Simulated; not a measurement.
# P2S2Tb2, a composed functional: a self-consistent calculation at fixed positions

Program: an electronic-structure code (development build), plane waves with its own PAW datasets. The cell is a known structure type with other elements put in, at an estimated volume. It was generated, and needn't be a real material.

## Input

Lengths are in Å, energies in eV and positions fractional. Keys for the starting density, mixing and convergence are left out.

```yaml
crystal:
  lattice:
    - [3.855385, 0.0, 0.0]
    - [0.0, 3.855385, 0.0]
    - [0.0, 0.0, 8.069716]
  atoms:
    - { symbol: P, position: [0.0, 0.0, 0.0], spin: 0.0 }
    - { symbol: P, position: [0.5, 0.5, 0.0], spin: 0.0 }
    - { symbol: S, position: [0.5, 0.0, 0.65], spin: 0.0 }
    - { symbol: S, position: [0.0, 0.5, 0.35], spin: 0.0 }
    - { symbol: Tb, position: [0.5, 0.0, 0.265], spin: 6.0 }
    - { symbol: Tb, position: [0.0, 0.5, 0.735], spin: 6.0 }
kpoints:
  mp_grid: { grid: [3, 3, 1], shift: [0, 0, 0] }
magnetization:
  spin_polarized: true
scf:
  occupations: { method: fermi_dirac }
hamiltonian:
  pseudopotentials: { kind: paw }
  xc:
    exchange: pbe
    correlation: pbe
    exx: [{ coeff: 0.391, omega: 0.931 }, { coeff: 0.092 }]
basis:
  ecutwfc: 420
```

## Result

The hybrid ran on the mesh above. Its free energy and density were then corrected to a 5×5×3 mesh, by adding the change that a PBE run showed between the two meshes.

- Free energy: -23218.8312 eV per cell, -3869.8052 eV per atom (its zero depends on the PAW datasets)
- Valence electrons: 60
- k-points at the start of the run: 3
- Spin: collinear
- Total spin moment of the cell: about 12.3 μB

Electrons near each atom are the smooth valence density's integral over a sphere (radii in Å: P 1.39, S 1.32, Tb 1.40). The spheres may overlap, only waves up to 11 Å⁻¹ are summed, and the values aren't ionic charges. The spin moments are the program's own, from other spheres that don't overlap.

| Atom | Electrons | Spin moment, μB |
|---|---|---|
| P 1 | 4.40 | -0.03 |
| P 2 | 4.40 | -0.03 |
| S 3 | 5.41 | -0.03 |
| S 4 | 5.41 | -0.03 |
| Tb 5 | 16.69 | 6.02 |
| Tb 6 | 16.69 | 6.02 |

Long-wave Fourier components of the smooth valence density, as its integral over the cell times exp(-iG·r), in electrons:

| h k l | d, Å | Re | Im |
|---|---|---|---|
| 0 0 1 | 8.070 | -0.97 | 0.00 |
| 0 0 2 | 4.035 | -24.1 | 0.00 |
| 0 1 1 | 3.479 | 0.00 | -19.9 |
| 0 1 -1 | 3.479 | 0.00 | 19.9 |
| 1 0 1 | 3.479 | 0.00 | 19.9 |
| 1 0 -1 | 3.479 | 0.00 | -19.9 |
| 0 1 2 | 2.788 | 0.00 | -0.44 |
| 0 1 -2 | 2.788 | 0.00 | 0.44 |
| 1 0 2 | 2.788 | 0.00 | 0.44 |
| 1 0 -2 | 2.788 | 0.00 | -0.44 |
| 1 1 0 | 2.726 | -22.7 | 0.00 |
| 1 -1 0 | 2.726 | -22.7 | 0.00 |
| 0 0 3 | 2.690 | 12.1 | 0.00 |
| 1 1 1 | 2.583 | 6.57 | 0.00 |

This state isn't known to be the ground state. An open f shell has many self-consistent states, and a run often ends in a higher one.
